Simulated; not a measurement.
# Dy2Au2B2, RPBE: a self-consistent calculation at fixed positions

Program: an electronic-structure code (development build), plane waves with its own PAW datasets. The cell is a known structure type with other elements put in, at an estimated volume. It was generated, and needn't be a real material.

## Input

Lengths are in Å, energies in eV and positions fractional. Keys for the starting density, mixing and convergence are left out.

```yaml
crystal:
  lattice:
    - [4.164782, 0.0, 0.0]
    - [-2.082391, 3.606808, 0.0]
    - [0.0, 0.0, 6.726736]
  atoms:
    - { symbol: Dy, position: [0.0, 0.0, 0.5] }
    - { symbol: Au, position: [0.6667, 0.3333, 0.2158] }
    - { symbol: Au, position: [0.6666, 0.3333, 0.7842] }
    - { symbol: Dy, position: [0.0, 0.0, 0.0] }
    - { symbol: B, position: [0.3333, 0.6667, 0.297] }
    - { symbol: B, position: [0.3334, 0.6667, 0.703] }
kpoints:
  mp_grid: { grid: [5, 5, 3], shift: [0.0, 0.0, 0.5] }
magnetization:
  spin_polarized: false
scf:
  occupations: { method: fermi_dirac }
  lower_state_search: "off"
hamiltonian:
  pseudopotentials: { kind: paw }
  xc: rpbe
basis:
  ecutwfc: 420
```

## Result

- Free energy: -47867.4853 eV per cell, -7977.9142 eV per atom (its zero depends on the PAW datasets)
- Energy extrapolated to zero smearing: -47866.7686 eV per cell
- Valence electrons: 84
- k-points at the start of the run: 24
- Spin: not polarised

Electrons near each atom are the smooth valence density's integral over a sphere (radii in Å: Dy 1.40, Au 1.40, B 1.15). The spheres may overlap, only waves up to 11 Å⁻¹ are summed, and the values aren't ionic charges.

| Atom | Electrons |
|---|---|
| Dy 1 | 17.98 |
| Au 2 | 18.07 |
| Au 3 | 18.07 |
| Dy 4 | 18.10 |
| B 5 | 2.43 |
| B 6 | 2.43 |

Long-wave Fourier components of the smooth valence density, as its integral over the cell times exp(-iG·r), in electrons:

| h k l | d, Å | Re | Im |
|---|---|---|---|
| 0 0 1 | 6.727 | 5.78 | 0.00 |
| 0 1 0 | 3.607 | 13.3 | -20.3 |
| 1 0 0 | 3.607 | 13.3 | 20.3 |
| 1 -1 0 | 3.607 | 13.3 | -20.3 |
| 0 0 2 | 3.363 | 1.40 | 0.00 |
| 0 1 1 | 3.179 | -2.16 | -5.32 |
| 0 1 -1 | 3.179 | -2.16 | -5.32 |
| 1 0 1 | 3.179 | -2.16 | 5.31 |
| 1 0 -1 | 3.179 | -2.17 | 5.32 |
| 1 -1 1 | 3.179 | -2.16 | -5.31 |
| 1 -1 -1 | 3.179 | -2.17 | -5.32 |
| 0 1 2 | 2.460 | 30.9 | 13.7 |
| 0 1 -2 | 2.460 | 30.9 | 13.7 |
| 1 0 2 | 2.460 | 30.9 | -13.7 |

This state isn't known to be the ground state.
